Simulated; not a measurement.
# Li2GeAg, r2SCAN: a self-consistent calculation at fixed positions

Program: an electronic-structure code (development build), plane waves with its own PAW datasets. The cell is a crystal's, with a point defect. It was generated, and needn't be a real material.

## Input

Lengths are in Å, energies in eV and positions fractional. Keys for the starting density, mixing and convergence are left out.

```yaml
crystal:
  lattice:
    - [0.040218, 3.21966, 3.034332]
    - [3.154361, -0.049523, 3.124073]
    - [3.144421, 3.299462, -0.039583]
  atoms:
    - { symbol: Li, position: [0.255024, 0.225533, 0.250784] }
    - { symbol: Li, position: [0.508143, 0.511774, 0.506301] }
    - { symbol: Ge, position: [0.940584, 0.014967, 0.009259] }
    - { symbol: Ag, position: [0.828134, 0.624462, 0.766745] }
kpoints:
  mp_grid: { grid: [5, 5, 5], shift: [0.5, 0.5, 0.5] }
magnetization:
  spin_polarized: false
scf:
  occupations: { method: fermi_dirac, width: 0.0223 }
  lower_state_search: "off"
hamiltonian:
  pseudopotentials: { kind: paw }
  xc: r2scan
basis:
  ecutwfc: 500
```

## Result

- Free energy: -12317.5868 eV per cell, -3079.3967 eV per atom (its zero depends on the PAW datasets)
- Energy extrapolated to zero smearing: -12317.5860 eV per cell
- Valence electrons: 39
- k-points at the start of the run: 63
- Spin: not polarised

Electrons near each atom are the smooth valence density's integral over a sphere (radii in Å: Li 1.40, Ge 1.40, Ag 1.40). The spheres may overlap, only waves up to 11 Å⁻¹ are summed, and the values aren't ionic charges.

| Atom | Electrons |
|---|---|
| Li 1 | 2.78 |
| Li 2 | 2.79 |
| Ge 3 | 13.04 |
| Ag 4 | 18.23 |

Long-wave Fourier components of the smooth valence density, as the integral over the cell of the density times exp(-iG·r), in electrons:

| h k l | d, Å | Re | Im |
|---|---|---|---|
| 0 1 0 | 3.715 | -1.22 | 7.24 |
| 0 0 1 | 3.697 | 10.2 | 11.7 |
| 1 1 1 | 3.640 | 11.0 | -9.25 |
| 1 0 0 | 3.577 | 14.5 | 14.4 |
| 1 0 1 | 3.282 | -1.42 | 10.6 |
| 0 1 1 | 3.129 | -0.26 | -10.2 |
| 1 1 0 | 3.097 | -2.89 | -1.53 |
| 0 1 -1 | 2.300 | 17.4 | 7.64 |
| 1 1 2 | 2.276 | 20.7 | 2.01 |
| 1 -1 0 | 2.253 | 12.9 | -5.93 |
| 1 2 1 | 2.219 | 16.0 | 8.93 |
| 2 1 1 | 2.208 | 18.5 | 1.42 |
| 1 0 -1 | 2.183 | 18.7 | -0.30 |
| 1 0 2 | 1.985 | 0.21 | -2.74 |

This state isn't known to be the ground state.
